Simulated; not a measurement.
# Si2Ga4, PBE with spin-orbit coupling: a self-consistent calculation at fixed positions

Program: an electronic-structure code (development build), plane waves with its own PAW datasets. The cell is a known structure type with other elements put in, at an estimated volume. It was generated, and needn't be a real material.

## Input

Lengths are in Å, energies in eV and positions fractional. Keys for the starting density, mixing and convergence are left out.

```yaml
crystal:
  lattice:
    - [4.367435, 0.0, 0.0]
    - [-2.183717, 3.782311, 0.0]
    - [0.0, 0.0, 7.021282]
  atoms:
    - { symbol: Si, position: [0.0, 0.0, 0.25] }
    - { symbol: Si, position: [0.0, 0.0, 0.75] }
    - { symbol: Ga, position: [0.3333, 0.6667, 0.45] }
    - { symbol: Ga, position: [0.6666, 0.3333, 0.95] }
    - { symbol: Ga, position: [0.3333, 0.6667, 0.05] }
    - { symbol: Ga, position: [0.6667, 0.3334, 0.55] }
kpoints:
  mp_grid: { grid: [5, 5, 3], shift: [0.0, 0.0, 0.5] }
magnetization:
  noncollinear: true
  spin_orbit: true
scf:
  occupations: { method: fermi_dirac, width: 0.0298 }
hamiltonian:
  pseudopotentials: { kind: paw_fr }
  xc: pbe
basis:
  ecutwfc: 420
```

## Result

- Free energy: -16402.1001 eV per cell, -2733.6833 eV per atom (its zero depends on the PAW datasets)
- Energy extrapolated to zero smearing: -16402.0996 eV per cell
- Valence electrons: 60
- k-points at the start of the run: 24
- Spin: spinor wavefunctions, with every site's spin moment under 0.01 μB

Electrons near each atom are the smooth valence density's integral over a sphere (radii in Å: Si 1.40, Ga 1.40). The spheres may overlap, only waves up to 11 Å⁻¹ are summed, and the values aren't ionic charges.

| Atom | Electrons |
|---|---|
| Si 1 | 2.86 |
| Si 2 | 2.86 |
| Ga 3 | 11.97 |
| Ga 4 | 11.97 |
| Ga 5 | 11.97 |
| Ga 6 | 11.97 |

Long-wave Fourier components of the smooth valence density, as its integral over the cell times exp(-iG·r), in electrons:

| h k l | d, Å | Re | Im |
|---|---|---|---|
| 1 0 0 | 3.782 | -16.8 | 0.00 |
| 0 1 0 | 3.782 | -16.8 | 0.00 |
| 1 -1 0 | 3.782 | -16.8 | -0.01 |
| 0 0 2 | 3.511 | 28.7 | 0.00 |
| 1 0 1 | 3.330 | -10.2 | 0.00 |
| 1 0 -1 | 3.330 | 10.2 | 0.00 |
| 0 1 1 | 3.330 | 10.2 | 0.00 |
| 0 1 -1 | 3.330 | -10.2 | 0.00 |
| 1 -1 1 | 3.330 | 10.2 | 0.00 |
| 1 -1 -1 | 3.330 | -10.2 | 0.00 |
| 0 1 2 | 2.573 | -14.5 | 0.00 |
| 0 1 -2 | 2.573 | -14.5 | 0.00 |
| 1 0 2 | 2.573 | -14.5 | 0.00 |
| 1 0 -2 | 2.573 | -14.5 | 0.00 |

This state isn't known to be the ground state.
